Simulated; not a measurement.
# Br4Sn2S4, PBE: a self-consistent calculation at fixed positions

Program: an electronic-structure code (development build), plane waves with its own PAW datasets. The cell is a known structure type with other elements put in, then strained and with its atoms displaced. It was generated, and needn't be a real material.

## Input

Lengths are in Å, energies in eV and positions fractional. Keys for the starting density, mixing and convergence are left out.

```yaml
crystal:
  lattice:
    - [6.747558, -0.00633, -0.06169]
    - [3.379371, -5.978991, -0.015214]
    - [2.646362, 0.01518, -6.852823]
  atoms:
    - { symbol: Br, position: [0.40837, 0.597534, 0.239543] }
    - { symbol: Br, position: [0.988665, 0.591691, 0.768537] }
    - { symbol: Br, position: [0.561684, 0.451388, 0.744075] }
    - { symbol: Br, position: [0.003002, 0.381925, 0.232321] }
    - { symbol: Sn, position: [0.111976, 0.747485, 0.032157] }
    - { symbol: Sn, position: [0.856208, 0.271973, 0.98541] }
    - { symbol: S, position: [0.818333, 0.046772, 0.303716] }
    - { symbol: S, position: [0.16336, 0.987388, 0.68759] }
    - { symbol: S, position: [0.661715, 0.992888, 0.141697] }
    - { symbol: S, position: [0.31194, 0.003828, 0.868751] }
kpoints:
  mp_grid: { grid: [3, 3, 3], shift: [0.5, 0.0, 0.0] }
magnetization:
  spin_polarized: false
scf:
  occupations: { method: fermi_dirac }
  lower_state_search: "off"
hamiltonian:
  pseudopotentials: { kind: paw }
  xc: pbe
basis:
  ecutwfc: 420
```

## Result

- Free energy: -26788.9151 eV per cell, -2678.8915 eV per atom (its zero depends on the PAW datasets)
- Energy extrapolated to zero smearing: -26788.8164 eV per cell
- Valence electrons: 80
- k-points at the start of the run: 14
- Spin: not polarised

Electrons near each atom are the smooth valence density's integral over a sphere (radii in Å: Br 1.40, Sn 1.40, S 1.32). The spheres may overlap, only waves up to 11 Å⁻¹ are summed, and the values aren't ionic charges.

| Atom | Electrons |
|---|---|
| Br 1 | 6.04 |
| Br 2 | 6.02 |
| Br 3 | 6.00 |
| Br 4 | 6.04 |
| Sn 5 | 12.16 |
| Sn 6 | 12.16 |
| S 7 | 5.49 |
| S 8 | 5.46 |
| S 9 | 5.43 |
| S 10 | 5.51 |

Long-wave Fourier components of the smooth valence density, as its integral over the cell times exp(-iG·r), in electrons:

| h k l | d, Å | Re | Im |
|---|---|---|---|
| 0 0 1 | 6.828 | 28.6 | -1.59 |
| 0 1 0 | 5.976 | -1.54 | -0.02 |
| 1 1 0 | 5.562 | 18.5 | -1.72 |
| 1 0 0 | 5.546 | 17.2 | 0.88 |
| 1 0 1 | 5.226 | 18.1 | 0.56 |
| 1 1 1 | 5.222 | 18.3 | -0.92 |
| 0 1 -1 | 4.509 | -0.22 | 1.77 |
| 0 1 1 | 4.485 | 0.29 | -0.91 |
| 1 1 -1 | 3.757 | 0.84 | 1.07 |
| 1 0 -1 | 3.745 | 6.17 | 1.55 |
| 1 0 2 | 3.458 | 7.39 | 0.33 |
| 1 1 2 | 3.452 | 12.5 | -0.78 |
| 0 0 2 | 3.414 | -2.40 | -2.77 |
| 1 2 0 | 3.368 | -16.4 | 0.96 |

This state isn't known to be the ground state.
